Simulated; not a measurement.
# HfCl6Rb2, a composed functional: a self-consistent calculation at fixed positions

Program: an electronic-structure code (development build), plane waves with its own PAW datasets. The cell is a known structure type with other elements put in, then strained and with its atoms displaced. It was generated, and needn't be a real material.

## Input

Lengths are in Å, energies in eV and positions fractional. Keys for the starting density, mixing and convergence are left out.

```yaml
crystal:
  lattice:
    - [7.049945, -0.003983, -0.00078]
    - [-3.528421, 6.108511, -0.002686]
    - [-0.000612, -0.002788, 5.542149]
  atoms:
    - { symbol: Hf, position: [0.023499, 0.019018, 0.960217] }
    - { symbol: Cl, position: [0.162062, 0.833653, 0.218261] }
    - { symbol: Cl, position: [0.169952, 0.32833, 0.176794] }
    - { symbol: Cl, position: [0.631679, 0.826578, 0.154033] }
    - { symbol: Cl, position: [0.838844, 0.165375, 0.812061] }
    - { symbol: Cl, position: [0.361136, 0.168456, 0.743664] }
    - { symbol: Cl, position: [0.829321, 0.648791, 0.786972] }
    - { symbol: Rb, position: [0.291884, 0.650592, 0.668271] }
    - { symbol: Rb, position: [0.643354, 0.317436, 0.326672] }
kpoints:
  mp_grid: { grid: [3, 3, 3], shift: [0.0, 0.0, 0.5] }
magnetization:
  spin_polarized: false
scf:
  occupations: { method: fermi_dirac }
  lower_state_search: "off"
hamiltonian:
  pseudopotentials: { kind: paw }
  xc: { exchange: { rpw86: 0.5, rpbe: 0.5 }, correlation: pbesol }
basis:
  ecutwfc: 420
```

## Result

- Free energy: -28937.1391 eV per cell, -3215.2377 eV per atom (its zero depends on the PAW datasets)
- Energy extrapolated to zero smearing: -28937.1391 eV per cell
- Valence electrons: 86
- k-points at the start of the run: 14
- Spin: not polarised

Electrons near each atom are the smooth valence density's integral over a sphere (radii in Å: Hf 1.40, Cl 1.28, Rb 1.40). The spheres may overlap, only waves up to 11 Å⁻¹ are summed, and the values aren't ionic charges.

| Atom | Electrons |
|---|---|
| Hf 1 | 24.32 |
| Cl 2 | 6.30 |
| Cl 3 | 6.40 |
| Cl 4 | 6.27 |
| Cl 5 | 6.45 |
| Cl 6 | 6.32 |
| Cl 7 | 6.30 |
| Rb 8 | 7.45 |
| Rb 9 | 7.46 |

Long-wave Fourier components of the smooth valence density, as its integral over the cell times exp(-iG·r), in electrons:

| h k l | d, Å | Re | Im |
|---|---|---|---|
| 1 -1 0 | 6.109 | 19.6 | -1.81 |
| 0 1 0 | 6.106 | 21.1 | -3.61 |
| 1 0 0 | 6.103 | 20.6 | -4.79 |
| 0 0 1 | 5.542 | 25.6 | 6.49 |
| 0 1 -1 | 4.106 | 23.0 | -5.07 |
| 1 -1 1 | 4.105 | 23.8 | 8.42 |
| 1 0 -1 | 4.104 | 22.9 | -6.76 |
| 1 -1 -1 | 4.104 | 23.9 | -0.32 |
| 0 1 1 | 4.102 | 23.4 | 2.37 |
| 1 0 1 | 4.101 | 23.4 | 6.26 |
| 1 -2 0 | 3.527 | 20.2 | 3.05 |
| 2 -1 0 | 3.525 | 20.0 | -1.07 |
| 1 1 0 | 3.524 | 19.3 | -3.06 |
| 2 -2 0 | 3.054 | 0.59 | -1.11 |

This state isn't known to be the ground state.
